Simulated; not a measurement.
# P2, a composed functional: a self-consistent calculation at fixed positions

Program: an electronic-structure code (development build), plane waves with its own PAW datasets. The cell is a known structure type with other elements put in, at an estimated volume. It was generated, and needn't be a real material.

## Input

Lengths are in Å, energies in eV and positions fractional. Keys for the starting density, mixing and convergence are left out.

```yaml
crystal:
  lattice:
    - [1.765742, 3.058353, 0.0]
    - [-1.765742, 3.058353, 0.0]
    - [0.0, -2.038902, 3.302329]
  atoms:
    - { symbol: P, position: [0.22707, 0.22707, 0.68121] }
    - { symbol: P, position: [0.77293, 0.77293, 0.31879] }
kpoints:
  mp_grid: { grid: [6, 6, 5], shift: [0.0, 0.0, 0.5] }
magnetization:
  spin_polarized: false
scf:
  occupations: { method: fermi_dirac }
  lower_state_search: "off"
hamiltonian:
  pseudopotentials: { kind: paw }
  xc: { exchange: r2scan, correlation: pbe }
basis:
  ecutwfc: 500
```

## Result

- Free energy: -1518.1194 eV per cell, -759.0597 eV per atom (its zero depends on the PAW datasets)
- Energy extrapolated to zero smearing: -1518.1156 eV per cell
- Valence electrons: 10
- k-points at the start of the run: 55
- Spin: not polarised

Electrons near each atom are the smooth valence density's integral over a sphere (radii in Å: P 1.39). The spheres may overlap, only waves up to 11 Å⁻¹ are summed, and the values aren't ionic charges.

| Atom | Electrons |
|---|---|
| P 1 | 4.50 |
| P 2 | 4.50 |

Long-wave Fourier components of the smooth valence density, as its integral over the cell times exp(-iG·r), in electrons:

| h k l | d, Å | Re | Im |
|---|---|---|---|
| 0 0 1 | 3.302 | -1.65 | 0.00 |
| 0 1 0 | 2.922 | 0.46 | 0.00 |
| 1 0 0 | 2.922 | 0.46 | 0.00 |
| 1 1 -1 | 2.922 | 0.46 | 0.00 |
| 0 1 -1 | 2.602 | -2.30 | 0.00 |
| 1 0 -1 | 2.602 | -2.30 | 0.00 |
| 1 1 0 | 2.602 | -2.29 | 0.00 |
| 0 1 1 | 1.925 | 0.29 | 0.00 |
| 1 0 1 | 1.925 | 0.29 | 0.00 |
| 1 1 -2 | 1.925 | 0.28 | 0.00 |
| 1 -1 0 | 1.766 | 0.04 | 0.00 |
| 1 2 -1 | 1.766 | 0.03 | 0.00 |
| 2 1 -1 | 1.766 | 0.03 | 0.00 |
| 0 1 -2 | 1.663 | -0.15 | 0.00 |

This state isn't known to be the ground state.
